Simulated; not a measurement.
# LaSi2Ir2, a composed functional: a self-consistent calculation at fixed positions

Program: an electronic-structure code (development build), plane waves with its own PAW datasets. The cell is a known structure type with other elements put in, at an estimated volume. It was generated, and needn't be a real material.

## Input

Lengths are in Å, energies in eV and positions fractional. Keys for the starting density, mixing and convergence are left out.

```yaml
crystal:
  lattice:
    - [0.0, 4.242993, 0.0]
    - [4.242993, 0.0, 0.0]
    - [2.121497, 2.121497, -4.830602]
  atoms:
    - { symbol: La, position: [0.0, 0.0, 0.0] }
    - { symbol: Si, position: [0.378, 0.378, 0.244] }
    - { symbol: Si, position: [0.622, 0.622, 0.756] }
    - { symbol: Ir, position: [0.75, 0.25, 0.5] }
    - { symbol: Ir, position: [0.25, 0.75, 0.5] }
kpoints:
  mp_grid: { grid: [5, 5, 4], shift: [0.0, 0.0, 0.0] }
magnetization:
  spin_polarized: false
scf:
  occupations: { method: fermi_dirac }
  lower_state_search: "off"
hamiltonian:
  pseudopotentials: { kind: paw }
  xc:
    exchange: { pbe: { weight: 1.0, kappa: 1.234, mu: 0.1648 } }
    correlation: pbe
basis:
  ecutwfc: 420
```

## Result

- Free energy: -31170.5041 eV per cell, -6234.1008 eV per atom (its zero depends on the PAW datasets)
- Energy extrapolated to zero smearing: -31170.4612 eV per cell
- Valence electrons: 53
- k-points at the start of the run: 33
- Spin: not polarised

Electrons near each atom are the smooth valence density's integral over a sphere (radii in Å: La 1.40, Si 1.40, Ir 1.40). The spheres may overlap, only waves up to 11 Å⁻¹ are summed, and the values aren't ionic charges.

| Atom | Electrons |
|---|---|
| La 1 | 8.29 |
| Si 2 | 3.90 |
| Si 3 | 3.90 |
| Ir 4 | 16.13 |
| Ir 5 | 16.13 |

Long-wave Fourier components of the smooth valence density, as its integral over the cell times exp(-iG·r), in electrons:

| h k l | d, Å | Re | Im |
|---|---|---|---|
| 0 0 1 | 4.831 | -19.9 | 0.00 |
| 0 1 0 | 3.885 | 3.11 | 0.00 |
| 0 1 1 | 3.885 | 3.11 | 0.00 |
| 1 0 0 | 3.885 | 3.11 | 0.00 |
| 1 0 1 | 3.885 | 3.11 | 0.00 |
| 1 1 1 | 3.000 | -13.8 | 0.00 |
| 1 -1 0 | 3.000 | -13.8 | 0.00 |
| 0 1 2 | 2.565 | 3.70 | 0.00 |
| 1 0 2 | 2.565 | 3.70 | 0.00 |
| 0 1 -1 | 2.565 | 3.70 | 0.00 |
| 1 0 -1 | 2.565 | 3.70 | 0.00 |
| 1 1 2 | 2.549 | 19.4 | 0.00 |
| 1 1 0 | 2.549 | 19.4 | 0.00 |
| 1 -1 1 | 2.549 | 19.4 | 0.00 |

This state isn't known to be the ground state.
